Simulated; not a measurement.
# Mo6Sn2, a composed functional: a self-consistent calculation at fixed positions

Program: an electronic-structure code (development build), plane waves with its own PAW datasets. The cell is a slab in vacuum. It was generated, and needn't be a real material.

## Input

Lengths are in Å, energies in eV and positions fractional. Keys for the starting density, mixing and convergence are left out.

```yaml
crystal:
  lattice:
    - [7.311515, 0.0, 0.0]
    - [0.04083, 5.14945, 0.0]
    - [0.0, 0.0, 12.403013]
  atoms:
    - { symbol: Mo, position: [0.587863, 0.031469, 0.187678] }
    - { symbol: Mo, position: [0.96042, 0.770602, 0.232318] }
    - { symbol: Mo, position: [0.828284, 0.01434, 0.028035] }
    - { symbol: Mo, position: [0.937516, 0.231421, 0.263194] }
    - { symbol: Mo, position: [0.058963, 0.469275, 0.036304] }
    - { symbol: Mo, position: [0.325057, 0.503372, 0.183034] }
    - { symbol: Sn, position: [0.207675, 0.014427, 0.107706] }
    - { symbol: Sn, position: [0.694635, 0.515419, 0.120592] }
kpoints:
  mp_grid: { grid: [3, 4, 1], shift: [0.0, 0.0, 0.0] }
magnetization:
  spin_polarized: false
scf:
  occupations: { method: gaussian, width: 0.1398 }
  lower_state_search: "off"
hamiltonian:
  pseudopotentials: { kind: paw }
  xc: { exchange: { b88: 0.64, rpbe: 0.36 }, correlation: pbe }
basis:
  ecutwfc: 420
```

## Result

- Free energy: -41877.1352 eV per cell, -5234.6419 eV per atom (its zero depends on the PAW datasets)
- Energy extrapolated to zero smearing: -41877.0765 eV per cell
- Valence electrons: 112
- k-points at the start of the run: 7
- Spin: not polarised

Electrons near each atom are the smooth valence density's integral over a sphere (radii in Å: Mo 1.40, Sn 1.40). The spheres may overlap, only waves up to 11 Å⁻¹ are summed, and the values aren't ionic charges.

| Atom | Electrons |
|---|---|
| Mo 1 | 12.44 |
| Mo 2 | 12.70 |
| Mo 3 | 12.42 |
| Mo 4 | 12.57 |
| Mo 5 | 12.46 |
| Mo 6 | 12.40 |
| Sn 7 | 12.43 |
| Sn 8 | 12.47 |

Long-wave Fourier components of the smooth valence density, as its integral over the cell times exp(-iG·r), in electrons:

| h k l | d, Å | Re | Im |
|---|---|---|---|
| 0 0 1 | 12.403 | 57.6 | -74.7 |
| 1 0 0 | 7.311 | 23.8 | 9.37 |
| 1 0 1 | 6.298 | 15.3 | -7.63 |
| 1 0 -1 | 6.298 | 5.26 | 14.3 |
| 0 0 2 | 6.202 | -14.7 | -51.7 |
| 0 1 0 | 5.149 | 2.70 | -5.05 |
| 0 1 1 | 4.756 | -1.82 | -3.22 |
| 0 1 -1 | 4.756 | 2.79 | -0.31 |
| 1 0 2 | 4.729 | 2.23 | 3.27 |
| 1 0 -2 | 4.729 | 5.37 | -4.54 |
| 1 1 0 | 4.226 | 1.21 | 7.08 |
| 1 -1 0 | 4.194 | -0.49 | 8.40 |
| 0 0 3 | 4.134 | -14.6 | -2.70 |
| 1 1 1 | 4.000 | 2.21 | -0.15 |

This state isn't known to be the ground state.
